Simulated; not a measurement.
# Pd2Si2La, a composed functional: a self-consistent calculation at fixed positions

Program: an electronic-structure code (development build), plane waves with its own PAW datasets. The cell is a slab in vacuum. It was generated, and needn't be a real material.

## Input

Lengths are in Å, energies in eV and positions fractional. Keys for the starting density, mixing and convergence are left out.

```yaml
crystal:
  lattice:
    - [5.926294, 0.0, 0.0]
    - [-1.581585, -4.060251, 0.0]
    - [0.0, 0.0, 12.767573]
  atoms:
    - { symbol: Pd, position: [0.742914, 0.884107, 0.268546] }
    - { symbol: Pd, position: [0.634759, 0.327684, 0.117565] }
    - { symbol: Si, position: [0.401703, 0.685242, 0.154689] }
    - { symbol: Si, position: [0.963524, 0.502711, 0.232797] }
    - { symbol: La, position: [0.060833, 0.022023, 0.048278] }
kpoints:
  mp_grid: { grid: [3, 5, 1], shift: [0.5, 0.5, 0.0] }
magnetization:
  spin_polarized: false
scf:
  occupations: { method: fermi_dirac }
  lower_state_search: "off"
hamiltonian:
  pseudopotentials: { kind: paw }
  xc: { exchange: rpw86, correlation: pbe }
basis:
  ecutwfc: 420
```

## Result

- Free energy: -21638.3522 eV per cell, -4327.6704 eV per atom (its zero depends on the PAW datasets)
- Energy extrapolated to zero smearing: -21638.2721 eV per cell
- Valence electrons: 55
- k-points at the start of the run: 8
- Spin: not polarised

Electrons near each atom are the smooth valence density's integral over a sphere (radii in Å: Pd 1.40, Si 1.40, La 1.40). The spheres may overlap, only waves up to 11 Å⁻¹ are summed, and the values aren't ionic charges.

| Atom | Electrons |
|---|---|
| Pd 1 | 17.25 |
| Pd 2 | 17.35 |
| Si 3 | 3.31 |
| Si 4 | 3.31 |
| La 5 | 8.13 |

Long-wave Fourier components of the smooth valence density, as the integral over the cell of the density times exp(-iG·r), in electrons:

| h k l | d, Å | Re | Im |
|---|---|---|---|
| 0 0 1 | 12.768 | 23.1 | -39.2 |
| 0 0 2 | 6.384 | -11.4 | -20.9 |
| 1 0 0 | 5.522 | -3.66 | 23.6 |
| 1 0 1 | 5.068 | 19.3 | 8.08 |
| 1 0 -1 | 5.068 | -23.4 | -1.16 |
| 0 0 3 | 4.256 | -2.61 | -1.72 |
| 1 0 2 | 4.176 | 7.96 | -7.72 |
| 1 0 -2 | 4.176 | -2.01 | -21.6 |
| 0 1 0 | 4.060 | 6.87 | -2.10 |
| 1 -1 0 | 4.046 | 7.27 | -2.34 |
| 0 1 1 | 3.869 | 0.72 | -14.9 |
| 0 1 -1 | 3.869 | -3.38 | -4.66 |
| 1 -1 1 | 3.857 | 2.60 | -16.0 |
| 1 -1 -1 | 3.857 | -2.30 | -6.05 |

This state isn't known to be the ground state.
